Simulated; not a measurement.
# Ge2Mg4N6, r2SCAN with spin-orbit coupling: a self-consistent calculation at fixed positions

Program: an electronic-structure code (development build), plane waves with its own PAW datasets. The cell is a known structure type with other elements put in, at an estimated volume. It was generated, and needn't be a real material.

## Input

Lengths are in Å, energies in eV and positions fractional. Keys for the starting density, mixing and convergence are left out.

```yaml
crystal:
  lattice:
    - [4.928613, 2.845859, 0.0]
    - [4.928613, -2.845859, 0.0]
    - [0.0, 0.0, -4.790739]
  atoms:
    - { symbol: Ge, position: [0.366, 0.634, 0.0] }
    - { symbol: Ge, position: [0.634, 0.366, 0.5] }
    - { symbol: Mg, position: [0.986, 0.348, 0.062] }
    - { symbol: Mg, position: [0.014, 0.652, 0.562] }
    - { symbol: Mg, position: [0.652, 0.014, 0.062] }
    - { symbol: Mg, position: [0.348, 0.986, 0.562] }
    - { symbol: "N", position: [0.324, 0.676, 0.616] }
    - { symbol: "N", position: [0.676, 0.324, 0.116] }
    - { symbol: "N", position: [0.903, 0.397, 0.594] }
    - { symbol: "N", position: [0.097, 0.603, 0.094] }
    - { symbol: "N", position: [0.603, 0.097, 0.594] }
    - { symbol: "N", position: [0.397, 0.903, 0.094] }
kpoints:
  mp_grid: { grid: [4, 4, 4], shift: [0.0, 0.0, 0.0] }
magnetization:
  noncollinear: true
  spin_orbit: true
scf:
  occupations: { method: fermi_dirac, width: 0.0865 }
hamiltonian:
  pseudopotentials: { kind: paw_fr }
  xc: r2scan
basis:
  ecutwfc: 500
```

## Result

- Free energy: -18615.8384 eV per cell, -1551.3199 eV per atom (its zero depends on the PAW datasets)
- Energy extrapolated to zero smearing: -18615.7352 eV per cell
- Valence electrons: 98
- k-points at the start of the run: 21
- Spin: spinor wavefunctions, with every site's spin moment under 0.01 μB

Electrons near each atom are the smooth valence density's integral over a sphere (radii in Å: Ge 1.40, Mg 1.40, N 1.02). The spheres may overlap, only waves up to 11 Å⁻¹ are summed, and the values aren't ionic charges.

| Atom | Electrons |
|---|---|
| Ge 1 | 15.17 |
| Ge 2 | 15.17 |
| Mg 3 | 9.92 |
| Mg 4 | 9.92 |
| Mg 5 | 9.92 |
| Mg 6 | 9.92 |
| N 7 | 5.25 |
| N 8 | 5.25 |
| N 9 | 5.11 |
| N 10 | 5.11 |
| N 11 | 5.11 |
| N 12 | 5.11 |

Long-wave Fourier components of the smooth valence density, as its integral over the cell times exp(-iG·r), in electrons:

| h k l | d, Å | Re | Im |
|---|---|---|---|
| 0 1 0 | 4.929 | -12.4 | 0.00 |
| 1 0 0 | 4.929 | -12.4 | 0.00 |
| 1 1 0 | 4.929 | 9.80 | 0.00 |
| 0 1 1 | 3.435 | -4.71 | 5.05 |
| 0 1 -1 | 3.435 | 4.71 | 5.05 |
| 1 0 1 | 3.435 | 4.71 | -5.05 |
| 1 0 -1 | 3.435 | -4.71 | -5.05 |
| 1 -1 0 | 2.846 | -38.0 | 0.00 |
| 1 2 0 | 2.846 | -27.3 | 0.00 |
| 2 1 0 | 2.846 | -27.3 | 0.00 |
| 0 2 0 | 2.465 | 6.65 | 0.00 |
| 2 0 0 | 2.465 | 6.65 | 0.00 |
| 2 2 0 | 2.464 | 0.82 | 0.00 |
| 1 -1 1 | 2.447 | 4.08 | 31.4 |

A later search on this cell and these settings reached a lower state, so the state above isn't the ground state.
